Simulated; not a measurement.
# Ge2Cr2C, r2SCAN with spin-orbit coupling: a self-consistent calculation at fixed positions

Program: an electronic-structure code (development build), plane waves with its own PAW datasets. The cell is a crystal's, with a point defect. It was generated, and needn't be a real material.

## Input

Lengths are in Å, energies in eV and positions fractional. Keys for the starting density, mixing and convergence are left out.

```yaml
crystal:
  lattice:
    - [4.108855, 0.00243, -0.030797]
    - [0.00243, 4.048733, 0.021106]
    - [-0.040563, 0.0278, 5.642585]
  atoms:
    - { symbol: Ge, position: [0.502889, 0.42647, 0.260426] }
    - { symbol: Ge, position: [0.493593, 0.505242, 0.781015] }
    - { symbol: Cr, position: [0.032739, 0.47097, 0.499065], spin: 3, spin_axis: [-0.00719, 0.00493, 0.99996] }
    - { symbol: Cr, position: [0.529267, 0.973375, 0.506568], spin: 3, spin_axis: [-0.00719, 0.00493, 0.99996] }
    - { symbol: C, position: [0.932461, 0.959627, 0.523814] }
kpoints:
  mp_grid: { grid: [5, 5, 3], shift: [0.0, 0.0, 0.5] }
magnetization:
  noncollinear: true
  spin_orbit: true
scf:
  occupations: { method: fermi_dirac }
hamiltonian:
  pseudopotentials: { kind: paw_fr }
  xc: r2scan
basis:
  ecutwfc: 500
```

## Result

- Free energy: -15611.9978 eV per cell, -3122.3996 eV per atom (its zero depends on the PAW datasets)
- Energy extrapolated to zero smearing: -15611.9595 eV per cell
- Valence electrons: 60
- k-points at the start of the run: 75
- Spin: spinor wavefunctions
- Total spin moment of the cell: about (0.0, 0.0, 3.5) μB

Electrons near each atom are the smooth valence density's integral over a sphere (radii in Å: Ge 1.40, Cr 1.40, C 1.06). The spheres may overlap, only waves up to 11 Å⁻¹ are summed, and the values aren't ionic charges. The spin moments are the program's own, under a smooth weight round each atom that overlaps its neighbours', so an atom can show some of a neighbour's spin and they needn't add up to the total.

| Atom | Electrons | Spin moment (x, y, z), μB |
|---|---|---|
| Ge 1 | 13.13 | 0.00, 0.00, -0.03 |
| Ge 2 | 12.91 | 0.00, 0.00, -0.02 |
| Cr 3 | 13.70 | -0.01, 0.01, 2.08 |
| Cr 4 | 14.24 | -0.01, 0.01, 1.38 |
| C 5 | 3.99 | 0.00, 0.00, 0.04 |

Long-wave Fourier components of the smooth valence density, as its integral over the cell times exp(-iG·r), in electrons:

| h k l | d, Å | Re | Im |
|---|---|---|---|
| 0 0 1 | 5.642 | -26.4 | 0.72 |
| 1 0 0 | 4.109 | -19.7 | 0.77 |
| 0 1 0 | 4.049 | -18.1 | -4.01 |
| 1 0 -1 | 3.345 | -3.86 | -1.02 |
| 0 1 1 | 3.305 | -8.83 | -0.14 |
| 1 0 1 | 3.298 | -3.14 | -0.86 |
| 0 1 -1 | 3.274 | 1.25 | -0.07 |
| 1 1 0 | 2.886 | 1.47 | 6.05 |
| 1 -1 0 | 2.882 | 3.04 | 3.40 |
| 0 0 2 | 2.821 | 2.23 | 3.48 |
| 1 -1 -1 | 2.585 | 19.8 | -6.90 |
| 1 1 -1 | 2.572 | 12.9 | -2.52 |
| 1 1 1 | 2.566 | 19.9 | -1.27 |
| 1 -1 1 | 2.548 | 9.92 | -5.21 |

This state isn't known to be the ground state.
